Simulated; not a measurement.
# Pr3S6Rb3, r2SCAN: a self-consistent calculation at fixed positions

Program: an electronic-structure code (development build), plane waves with its own PAW datasets. The cell is a slab in vacuum. It was generated, and needn't be a real material.

## Input

Lengths are in Å, energies in eV and positions fractional. Keys for the starting density, mixing and convergence are left out.

```yaml
crystal:
  lattice:
    - [4.176867, 0.0, 0.0]
    - [-2.100054, -7.731484, 0.0]
    - [0.0, 0.0, 26.92021552]
  atoms:
    - { symbol: Pr, position: [0.392514, 0.522171, 0.31574784] }
    - { symbol: Pr, position: [0.964317, 0.586596, 0.44421096] }
    - { symbol: Pr, position: [0.497571, 0.652629, 0.58043941] }
    - { symbol: S, position: [0.070109, 0.719844, 0.35335318] }
    - { symbol: S, position: [0.567106, 0.811215, 0.48536618] }
    - { symbol: S, position: [0.129361, 0.878125, 0.61956053] }
    - { symbol: S, position: [0.356769, 0.35721, 0.41669623] }
    - { symbol: S, position: [0.911, 0.435199, 0.54887479] }
    - { symbol: S, position: [0.450437, 0.517538, 0.68425216] }
    - { symbol: Rb, position: [0.721993, 0.072463, 0.38054845] }
    - { symbol: Rb, position: [0.230195, 0.135302, 0.51785259] }
    - { symbol: Rb, position: [0.789551, 0.203052, 0.65695372] }
kpoints:
  mp_grid: { grid: [5, 3, 1], shift: [0.0, 0.5, 0.0] }
magnetization:
  spin_polarized: false
scf:
  occupations: { method: fermi_dirac, width: 0.0796 }
  lower_state_search: standard
hamiltonian:
  pseudopotentials: { kind: paw }
  xc: r2scan
efield:
  axis: 3
  dipole_correction: true
basis:
  ecutwfc: 500
```

## Result

- Free energy: -36128.6311 eV per cell, -3010.7193 eV per atom (its zero depends on the PAW datasets)
- Energy extrapolated to zero smearing: -36128.2574 eV per cell
- Valence electrons: 102
- k-points at the start of the run: 8
- Spin: not polarised

Electrons near each atom are the smooth valence density's integral over a sphere (radii in Å: Pr 1.40, S 1.32, Rb 1.40). The spheres may overlap, only waves up to 11 Å⁻¹ are summed, and the values aren't ionic charges.

| Atom | Electrons |
|---|---|
| Pr 1 | 10.42 |
| Pr 2 | 10.35 |
| Pr 3 | 10.26 |
| S 4 | 5.46 |
| S 5 | 5.34 |
| S 6 | 5.20 |
| S 7 | 5.38 |
| S 8 | 5.36 |
| S 9 | 5.01 |
| Rb 10 | 7.47 |
| Rb 11 | 7.49 |
| Rb 12 | 7.47 |

Long-wave Fourier components of the smooth valence density, as its integral over the cell times exp(-iG·r), in electrons:

| h k l | d, Å | Re | Im |
|---|---|---|---|
| 0 0 1 | 26.920 | -75.7 | -4.44 |
| 0 0 2 | 13.460 | 21.4 | 3.55 |
| 0 0 3 | 8.973 | 15.1 | 0.84 |
| 0 1 0 | 7.731 | -21.4 | 8.16 |
| 0 1 1 | 7.431 | 16.3 | -0.76 |
| 0 1 -1 | 7.431 | 9.54 | -13.4 |
| 0 0 4 | 6.730 | -15.7 | -3.15 |
| 0 1 2 | 6.704 | 0.63 | -1.15 |
| 0 1 -2 | 6.704 | 3.07 | 9.88 |
| 0 1 3 | 5.857 | -10.8 | -1.77 |
| 0 1 -3 | 5.857 | -0.48 | -0.59 |
| 0 0 5 | 5.384 | -0.59 | 1.56 |
| 0 1 4 | 5.076 | 6.27 | 2.18 |
| 0 1 -4 | 5.076 | -10.2 | -5.65 |

This state isn't known to be the ground state.
